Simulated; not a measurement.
# Pb3Si2Tb2, PBE +U: a self-consistent calculation at fixed positions

Program: an electronic-structure code (development build), plane waves with its own PAW datasets. The cell is a known structure type with other elements put in, at an estimated volume. It was generated, and needn't be a real material.

## Input

Lengths are in Å, energies in eV and positions fractional. Keys for the starting density, mixing and convergence are left out.

```yaml
crystal:
  lattice:
    - [0.0, 4.53182035, 0.0]
    - [5.71211107, -2.26591067, 0.0]
    - [1.42785377, 0.0, -7.27113496]
  atoms:
    - { symbol: Pb, position: [0.0, 0.0, 0.0] }
    - { symbol: Pb, position: [0.306, 0.612, 0.8662] }
    - { symbol: Pb, position: [0.694, 0.388, 0.1338] }
    - { symbol: Si, position: [0.0931, 0.1862, 0.3596] }
    - { symbol: Si, position: [0.9069, 0.8138, 0.6404] }
    - { symbol: Tb, position: [0.61976, 0.23952, 0.67775], spin: 6.0 }
    - { symbol: Tb, position: [0.38024, 0.76048, 0.32225], spin: -6.0 }
kpoints:
  mp_grid: { grid: [4, 3, 3], shift: [0.5, 0.0, 0.5] }
magnetization:
  spin_polarized: true
scf:
  occupations: { method: fermi_dirac }
hamiltonian:
  pseudopotentials: { kind: paw }
  xc: pbe
  hubbard:
    projectors: all-electron-ortho-atomic
    sites: [{ species: Tb, l: f, u: 6.5, j: 0.6 }]
basis:
  ecutwfc: 420
```

## Result

- Free energy: -56878.7576 eV per cell, -8125.5368 eV per atom (its zero depends on the PAW datasets)
- Energy extrapolated to zero smearing: -56878.6946 eV per cell
- Valence electrons: 88
- k-points at the start of the run: 18
- Spin: collinear
- Total spin moment of the cell: about 0.0 μB

Electrons near each atom are the smooth valence density's integral over a sphere (radii in Å: Pb 1.40, Si 1.40, Tb 1.40). The spheres may overlap, only waves up to 11 Å⁻¹ are summed, and the values aren't ionic charges. The spin moments are the program's own, from other spheres that don't overlap.

| Atom | Electrons | Spin moment, μB |
|---|---|---|
| Pb 1 | 12.08 | 0.00 |
| Pb 2 | 12.09 | 0.00 |
| Pb 3 | 12.09 | 0.00 |
| Si 4 | 3.09 | 0.01 |
| Si 5 | 3.09 | -0.01 |
| Tb 6 | 16.56 | 6.14 |
| Tb 7 | 16.56 | -6.14 |

Long-wave Fourier components of the smooth valence density, as its integral over the cell times exp(-iG·r), in electrons:

| h k l | d, Å | Re | Im |
|---|---|---|---|
| 0 0 1 | 7.271 | 9.77 | 0.00 |
| 0 1 0 | 5.605 | -1.69 | 0.00 |
| 0 1 1 | 4.921 | 10.9 | 0.00 |
| 1 0 0 | 4.202 | -14.0 | 0.00 |
| 1 -1 0 | 4.202 | -14.0 | 0.00 |
| 0 1 -1 | 4.076 | -14.7 | 0.00 |
| 1 0 1 | 3.757 | 6.52 | 0.00 |
| 1 -1 -1 | 3.757 | 6.52 | 0.00 |
| 0 0 2 | 3.636 | -9.62 | 0.00 |
| 1 0 -1 | 3.529 | 16.0 | 0.00 |
| 1 -1 1 | 3.529 | 16.0 | 0.00 |
| 0 1 2 | 3.360 | -19.0 | 0.00 |
| 1 1 0 | 2.883 | 33.2 | 0.00 |
| 1 -2 0 | 2.883 | 33.2 | 0.00 |

This state isn't known to be the ground state. An open f shell has many self-consistent states, and a run often ends in a higher one.
